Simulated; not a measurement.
# S7Tb4K2Cu2, r2SCAN: a self-consistent calculation at fixed positions

Program: an electronic-structure code (development build), plane waves with its own PAW datasets. The cell is a crystal's, with a point defect. It was generated, and needn't be a real material.

## Input

Lengths are in Å, energies in eV and positions fractional. Keys for the starting density, mixing and convergence are left out.

```yaml
crystal:
  lattice:
    - [4.037177, 0.009079, 0.013135]
    - [2.00323, -6.71522, 0.041578]
    - [-0.045386, 0.071511, -13.85145]
  atoms:
    - { symbol: S, position: [0.437887, 0.151393, 0.759334] }
    - { symbol: S, position: [0.518747, 0.869951, 0.234662] }
    - { symbol: Tb, position: [0.393895, 0.287074, 0.955812] }
    - { symbol: Tb, position: [0.739448, 0.736282, 0.403164] }
    - { symbol: Tb, position: [0.535982, 0.736348, 0.049649] }
    - { symbol: Tb, position: [0.404132, 0.215018, 0.561313] }
    - { symbol: K, position: [0.065207, 0.754316, 0.754807] }
    - { symbol: K, position: [0.906266, 0.194634, 0.252101] }
    - { symbol: Cu, position: [0.831886, 0.311429, 0.766541] }
    - { symbol: Cu, position: [0.144952, 0.654443, 0.249477] }
    - { symbol: S, position: [0.240821, 0.496114, 0.381945] }
    - { symbol: S, position: [0.759363, 0.495688, 0.900608] }
    - { symbol: S, position: [0.623732, 0.534642, 0.606798] }
    - { symbol: S, position: [0.019653, 0.029006, 0.001417] }
    - { symbol: S, position: [0.014096, 0.963047, 0.485535] }
kpoints:
  mp_grid: { grid: [5, 3, 2], shift: [0.5, 0.0, 0.5] }
magnetization:
  spin_polarized: false
scf:
  occupations: { method: fermi_dirac }
  lower_state_search: standard
hamiltonian:
  pseudopotentials: { kind: paw }
  xc: r2scan
basis:
  ecutwfc: 500
```

## Result

- Free energy: -62515.4173 eV per cell, -4167.6945 eV per atom (its zero depends on the PAW datasets)
- Energy extrapolated to zero smearing: -62515.1989 eV per cell
- Valence electrons: 174
- k-points at the start of the run: 15
- Spin: not polarised

Electrons near each atom are the smooth valence density's integral over a sphere (radii in Å: S 1.32, Tb 1.40, K 1.40, Cu 1.40). The spheres may overlap, only waves up to 11 Å⁻¹ are summed, and the values aren't ionic charges.

| Atom | Electrons |
|---|---|
| S 1 | 5.47 |
| S 2 | 5.48 |
| Tb 3 | 16.88 |
| Tb 4 | 17.15 |
| Tb 5 | 16.82 |
| Tb 6 | 16.68 |
| K 7 | 7.84 |
| K 8 | 7.86 |
| Cu 9 | 18.73 |
| Cu 10 | 18.67 |
| S 11 | 5.69 |
| S 12 | 5.63 |
| S 13 | 5.26 |
| S 14 | 5.44 |
| S 15 | 5.45 |

Long-wave Fourier components of the smooth valence density, as its integral over the cell times exp(-iG·r), in electrons:

| h k l | d, Å | Re | Im |
|---|---|---|---|
| 0 0 1 | 13.851 | 1.94 | -1.74 |
| 0 0 2 | 6.925 | -1.83 | 12.9 |
| 0 1 0 | 6.719 | -15.8 | 0.18 |
| 0 1 -1 | 6.070 | -51.7 | -1.53 |
| 0 1 1 | 6.021 | 44.3 | -3.70 |
| 0 1 -2 | 4.848 | 14.1 | 5.86 |
| 0 1 2 | 4.798 | 8.85 | -13.5 |
| 0 0 3 | 4.617 | 12.4 | 2.35 |
| 1 0 0 | 3.871 | -9.53 | 3.67 |
| 1 1 0 | 3.861 | -5.75 | 6.50 |
| 0 1 -3 | 3.824 | -30.4 | 13.8 |
| 0 1 3 | 3.787 | 18.0 | 6.26 |
| 1 0 -1 | 3.732 | 2.10 | 1.42 |
| 1 1 -1 | 3.729 | 3.01 | -20.1 |

This state isn't known to be the ground state.
